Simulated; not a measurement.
# Ta6Au2, r2SCAN: a self-consistent calculation at fixed positions

Program: an electronic-structure code (development build), plane waves with its own PAW datasets. The cell matches entry 1510309 of the Crystallography Open Database, at 1.027 times its volume per atom.

## Input

Lengths are in Å, energies in eV and positions fractional. Keys for the starting density, mixing and convergence are left out.

```yaml
crystal:
  lattice:
    - [5.266914, 0.0, 0.0]
    - [0.0, 5.266914, 0.0]
    - [0.0, 0.0, 5.266914]
  atoms:
    - { symbol: Ta, position: [0.25, 0.0, 0.5] }
    - { symbol: Ta, position: [0.5, 0.75, 0.0] }
    - { symbol: Ta, position: [0.75, 0.0, 0.5] }
    - { symbol: Ta, position: [0.5, 0.25, 0.0] }
    - { symbol: Ta, position: [0.0, 0.5, 0.75] }
    - { symbol: Ta, position: [0.0, 0.5, 0.25] }
    - { symbol: Au, position: [0.0, 0.0, 0.0] }
    - { symbol: Au, position: [0.5, 0.5, 0.5] }
kpoints:
  mp_grid: { grid: [4, 4, 4], shift: [0.0, 0.0, 0.0] }
magnetization:
  spin_polarized: false
scf:
  occupations: { method: fermi_dirac }
  lower_state_search: "off"
hamiltonian:
  pseudopotentials: { kind: paw }
  xc: r2scan
basis:
  ecutwfc: 500
```

## Result

- Free energy: -85993.5366 eV per cell, -10749.1921 eV per atom (its zero depends on the PAW datasets)
- Energy extrapolated to zero smearing: -85993.3870 eV per cell
- Valence electrons: 116
- k-points at the start of the run: 10
- Spin: not polarised

Electrons near each atom are the smooth valence density's integral over a sphere (radii in Å: Ta 1.40, Au 1.40). The spheres may overlap, only waves up to 11 Å⁻¹ are summed, and the values aren't ionic charges.

| Atom | Electrons |
|---|---|
| Ta 1 | 11.22 |
| Ta 2 | 11.22 |
| Ta 3 | 11.22 |
| Ta 4 | 11.22 |
| Ta 5 | 11.22 |
| Ta 6 | 11.22 |
| Au 7 | 18.10 |
| Au 8 | 18.10 |

Long-wave Fourier components of the smooth valence density, as its integral over the cell times exp(-iG·r), in electrons:

| h k l | d, Å | Re | Im |
|---|---|---|---|
| 0 1 1 | 3.724 | 11.1 | 0.00 |
| 0 1 -1 | 3.724 | 11.1 | 0.00 |
| 1 0 1 | 3.724 | 11.1 | 0.00 |
| 1 0 -1 | 3.724 | 11.1 | 0.00 |
| 1 1 0 | 3.724 | 11.1 | 0.00 |
| 1 -1 0 | 3.724 | 11.1 | 0.00 |
| 0 0 2 | 2.634 | 31.9 | 0.00 |
| 0 2 0 | 2.634 | 31.9 | 0.00 |
| 2 0 0 | 2.634 | 31.9 | 0.00 |
| 0 1 2 | 2.355 | 18.4 | 0.00 |
| 0 1 -2 | 2.355 | 18.4 | 0.00 |
| 0 2 1 | 2.355 | -18.4 | 0.00 |
| 0 2 -1 | 2.355 | -18.4 | 0.00 |
| 1 0 2 | 2.355 | -18.4 | 0.00 |

This state isn't known to be the ground state.
